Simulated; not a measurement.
# Y2Nb2O8, a composed functional: a self-consistent calculation at fixed positions

Program: an electronic-structure code (development build), plane waves with its own PAW datasets. The cell is a known structure type with other elements put in, at an estimated volume. It was generated, and needn't be a real material.

## Input

Lengths are in Å, energies in eV and positions fractional. Keys for the starting density, mixing and convergence are left out.

```yaml
crystal:
  lattice:
    - [5.245092, 0.0, 0.0]
    - [0.0, 5.402683, 0.0]
    - [-0.56807, 0.0, 5.032751]
  atoms:
    - { symbol: "Y", position: [0.25, 0.7694, 0.0] }
    - { symbol: "Y", position: [0.75, 0.2306, 0.0] }
    - { symbol: Nb, position: [0.25, 0.3056, 0.5] }
    - { symbol: Nb, position: [0.75, 0.6944, 0.5] }
    - { symbol: O, position: [0.49, 0.462, 0.266] }
    - { symbol: O, position: [0.01, 0.462, 0.734] }
    - { symbol: O, position: [0.51, 0.538, 0.734] }
    - { symbol: O, position: [0.99, 0.538, 0.266] }
    - { symbol: O, position: [0.081, 0.069, 0.258] }
    - { symbol: O, position: [0.419, 0.069, 0.742] }
    - { symbol: O, position: [0.919, 0.931, 0.742] }
    - { symbol: O, position: [0.581, 0.931, 0.258] }
kpoints:
  mp_grid: { grid: [4, 4, 4], shift: [0.0, 0.5, 0.5] }
magnetization:
  spin_polarized: false
scf:
  occupations: { method: fermi_dirac }
  lower_state_search: "off"
hamiltonian:
  pseudopotentials: { kind: paw }
  xc: { exchange: { rpbe: 0.53, b88: 0.47 }, correlation: pbesol }
basis:
  ecutwfc: 420
```

## Result

- Free energy: -21452.6006 eV per cell, -1787.7167 eV per atom (its zero depends on the PAW datasets)
- Energy extrapolated to zero smearing: -21452.6006 eV per cell
- Valence electrons: 96
- k-points at the start of the run: 16
- Spin: not polarised

Electrons near each atom are the smooth valence density's integral over a sphere (radii in Å: Y 1.40, Nb 1.40, O 0.95). The spheres may overlap, only waves up to 11 Å⁻¹ are summed, and the values aren't ionic charges.

| Atom | Electrons |
|---|---|
| Y 1 | 9.03 |
| Y 2 | 9.03 |
| Nb 3 | 11.97 |
| Nb 4 | 11.97 |
| O 5 | 5.80 |
| O 6 | 5.80 |
| O 7 | 5.80 |
| O 8 | 5.80 |
| O 9 | 5.78 |
| O 10 | 5.78 |
| O 11 | 5.78 |
| O 12 | 5.78 |

Long-wave Fourier components of the smooth valence density, as the integral over the cell of the density times exp(-iG·r), in electrons:

| h k l | d, Å | Re | Im |
|---|---|---|---|
| 0 1 0 | 5.403 | -6.22 | 0.00 |
| 0 0 1 | 5.033 | -6.79 | 0.00 |
| 1 1 0 | 3.751 | -6.75 | 0.00 |
| 1 -1 0 | 3.751 | 6.75 | 0.00 |
| 0 1 1 | 3.683 | 8.04 | 0.00 |
| 0 1 -1 | 3.683 | 8.04 | 0.00 |
| 1 1 -1 | 3.131 | 26.8 | 0.00 |
| 1 -1 -1 | 3.131 | -26.8 | 0.00 |
| 1 1 1 | 2.898 | 19.9 | 0.00 |
| 1 -1 1 | 2.898 | -19.9 | 0.00 |
| 0 2 0 | 2.701 | 7.88 | 0.00 |
| 2 0 0 | 2.606 | 4.72 | 0.00 |
| 0 0 2 | 2.516 | -12.2 | 0.00 |
| 2 0 -1 | 2.428 | 11.5 | 0.00 |

This state isn't known to be the ground state.
